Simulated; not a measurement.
# Rb9H9, r2SCAN: a self-consistent calculation at fixed positions

Program: an electronic-structure code (development build), plane waves with its own PAW datasets. The cell is a slab in vacuum. It was generated, and needn't be a real material.

## Input

Lengths are in Å, energies in eV and positions fractional. Keys for the starting density, mixing and convergence are left out.

```yaml
crystal:
  lattice:
    - [4.300723, 0.0, 0.0]
    - [2.165887, -3.80561, 0.0]
    - [0.0, 0.0, 43.937863]
  atoms:
    - { symbol: Rb, position: [0.099321, 0.027447, 0.013049] }
    - { symbol: Rb, position: [0.426035, 0.4665, 0.097012] }
    - { symbol: Rb, position: [0.689362, 0.72633, 0.180981] }
    - { symbol: Rb, position: [0.025744, 0.174303, 0.260903] }
    - { symbol: Rb, position: [0.335238, 0.482896, 0.345099] }
    - { symbol: Rb, position: [0.758449, 0.735525, 0.419308] }
    - { symbol: Rb, position: [0.032262, 0.140242, 0.484976] }
    - { symbol: Rb, position: [0.375936, 0.430413, 0.577606] }
    - { symbol: Rb, position: [0.672019, 0.921771, 0.645246] }
    - { symbol: H, position: [0.79194, 0.781238, 0.056398] }
    - { symbol: H, position: [0.105383, 0.090119, 0.132472] }
    - { symbol: H, position: [0.390106, 0.493548, 0.216722] }
    - { symbol: H, position: [0.644125, 0.752478, 0.302467] }
    - { symbol: H, position: [0.024077, 0.186938, 0.369097] }
    - { symbol: H, position: [0.357898, 0.52921, 0.452021] }
    - { symbol: H, position: [0.730898, 0.874588, 0.538244] }
    - { symbol: H, position: [0.094162, 0.090252, 0.617488] }
    - { symbol: H, position: [0.415446, 0.530146, 0.695617] }
kpoints:
  mp_grid: { grid: [5, 5, 1], shift: [0.0, 0.0, 0.0] }
magnetization:
  spin_polarized: false
scf:
  occupations: { method: fermi_dirac }
  lower_state_search: "off"
hamiltonian:
  pseudopotentials: { kind: paw }
  xc: r2scan
basis:
  ecutwfc: 500
```

## Result

- Free energy: -29646.3440 eV per cell, -1647.0191 eV per atom (its zero depends on the PAW datasets)
- Energy extrapolated to zero smearing: -29646.2810 eV per cell
- Valence electrons: 90
- k-points at the start of the run: 13
- Spin: not polarised

Electrons near each atom are the smooth valence density's integral over a sphere (radii in Å: Rb 1.40, H 0.66). The spheres may overlap, only waves up to 11 Å⁻¹ are summed, and the values aren't ionic charges.

| Atom | Electrons |
|---|---|
| Rb 1 | 7.45 |
| Rb 2 | 7.46 |
| Rb 3 | 7.46 |
| Rb 4 | 7.45 |
| Rb 5 | 7.48 |
| Rb 6 | 7.47 |
| Rb 7 | 7.46 |
| Rb 8 | 7.46 |
| Rb 9 | 7.47 |
| H 10 | 0.59 |
| H 11 | 0.59 |
| H 12 | 0.61 |
| H 13 | 0.59 |
| H 14 | 0.61 |
| H 15 | 0.63 |
| H 16 | 0.58 |
| H 17 | 0.63 |
| H 18 | 0.50 |

Long-wave Fourier components of the smooth valence density, as its integral over the cell times exp(-iG·r), in electrons:

| h k l | d, Å | Re | Im |
|---|---|---|---|
| 0 0 1 | 43.938 | -17.9 | -26.4 |
| 0 0 2 | 21.969 | 9.85 | -15.7 |
| 0 0 3 | 14.646 | 7.12 | -1.34 |
| 0 0 4 | 10.985 | -4.99 | -1.38 |
| 0 0 5 | 8.788 | 7.68 | -10.2 |
| 0 0 6 | 7.323 | 3.22 | 3.72 |
| 0 0 7 | 6.277 | -0.24 | -4.91 |
| 0 0 8 | 5.492 | 4.57 | 2.48 |
| 0 0 9 | 4.882 | 7.23 | -3.48 |
| 0 0 10 | 4.394 | 1.94 | 5.63 |
| 0 0 11 | 3.994 | 13.2 | -4.85 |
| 0 1 0 | 3.806 | -0.69 | 0.38 |
| 0 1 1 | 3.791 | 2.46 | 8.18 |
| 0 1 -1 | 3.791 | 1.64 | -5.52 |

This state isn't known to be the ground state.
